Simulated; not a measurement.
# Ge4Bi10Si2, r2SCAN: a self-consistent calculation at fixed positions

Program: an electronic-structure code (development build), plane waves with its own PAW datasets. The cell is a known structure type with other elements put in, then strained and with its atoms displaced. It was generated, and needn't be a real material.

## Input

Lengths are in Å, energies in eV and positions fractional. Keys for the starting density, mixing and convergence are left out.

```yaml
crystal:
  lattice:
    - [0.016451, 7.50122, 0.036958]
    - [7.518646, 0.016451, -0.120782]
    - [3.879704, 3.724517, -7.030096]
  atoms:
    - { symbol: Ge, position: [0.868573, 0.362252, 0.011659] }
    - { symbol: Ge, position: [0.379827, 0.122154, 0.98819] }
    - { symbol: Ge, position: [0.11583, 0.631517, 0.988249] }
    - { symbol: Ge, position: [0.637508, 0.876412, 0.975542] }
    - { symbol: Bi, position: [0.99218, 0.992173, 0.015394] }
    - { symbol: Bi, position: [0.5063, 0.506667, 0.992206] }
    - { symbol: Bi, position: [0.793206, 0.305138, 0.72279] }
    - { symbol: Bi, position: [0.294683, 0.486023, 0.717053] }
    - { symbol: Bi, position: [0.486478, 0.990806, 0.705997] }
    - { symbol: Bi, position: [0.968972, 0.816317, 0.713493] }
    - { symbol: Bi, position: [0.700805, 0.508885, 0.293778] }
    - { symbol: Bi, position: [0.186249, 0.695587, 0.290686] }
    - { symbol: Bi, position: [0.02269, 0.204114, 0.276826] }
    - { symbol: Bi, position: [0.515351, 0.019623, 0.284212] }
    - { symbol: Si, position: [0.257697, 0.25172, 0.49411] }
    - { symbol: Si, position: [0.742724, 0.746088, 0.500351] }
kpoints:
  mp_grid: { grid: [3, 3, 3], shift: [0.5, 0.5, 0.0] }
magnetization:
  spin_polarized: false
scf:
  occupations: { method: cold, width: 0.0562 }
  lower_state_search: "off"
hamiltonian:
  pseudopotentials: { kind: paw }
  xc: r2scan
basis:
  ecutwfc: 500
```

## Result

- Free energy: -142590.6080 eV per cell, -8911.9130 eV per atom (its zero depends on the PAW datasets)
- Energy extrapolated to zero smearing: -142590.6096 eV per cell
- Valence electrons: 214
- k-points at the start of the run: 14
- Spin: not polarised

Electrons near each atom are the smooth valence density's integral over a sphere (radii in Å: Ge 1.40, Bi 1.40, Si 1.40). The spheres may overlap, only waves up to 11 Å⁻¹ are summed, and the values aren't ionic charges.

| Atom | Electrons |
|---|---|
| Ge 1 | 13.04 |
| Ge 2 | 13.01 |
| Ge 3 | 13.02 |
| Ge 4 | 13.03 |
| Bi 5 | 12.81 |
| Bi 6 | 12.80 |
| Bi 7 | 12.81 |
| Bi 8 | 12.78 |
| Bi 9 | 12.81 |
| Bi 10 | 12.82 |
| Bi 11 | 12.80 |
| Bi 12 | 12.78 |
| Bi 13 | 12.81 |
| Bi 14 | 12.78 |
| Si 15 | 2.87 |
| Si 16 | 2.89 |

Long-wave Fourier components of the smooth valence density, as its integral over the cell times exp(-iG·r), in electrons:

| h k l | d, Å | Re | Im |
|---|---|---|---|
| 0 0 1 | 6.985 | 47.6 | 2.29 |
| 0 1 1 | 6.709 | -1.37 | 0.61 |
| 1 0 0 | 6.636 | 1.03 | 4.23 |
| 1 0 1 | 6.581 | 0.72 | -2.24 |
| 0 1 0 | 6.532 | 1.39 | -0.87 |
| 1 1 1 | 5.322 | -22.8 | -1.44 |
| 1 -1 0 | 5.297 | -22.1 | -1.92 |
| 1 -1 -1 | 4.282 | 1.97 | -0.42 |
| 1 1 2 | 4.265 | -1.70 | -4.44 |
| 1 1 0 | 4.201 | -0.60 | 3.18 |
| 1 -1 1 | 4.162 | -1.80 | 1.83 |
| 0 1 2 | 4.017 | -3.23 | -0.24 |
| 1 0 -1 | 3.974 | 2.64 | 6.41 |
| 1 0 2 | 3.939 | -0.55 | -4.37 |

This state isn't known to be the ground state.
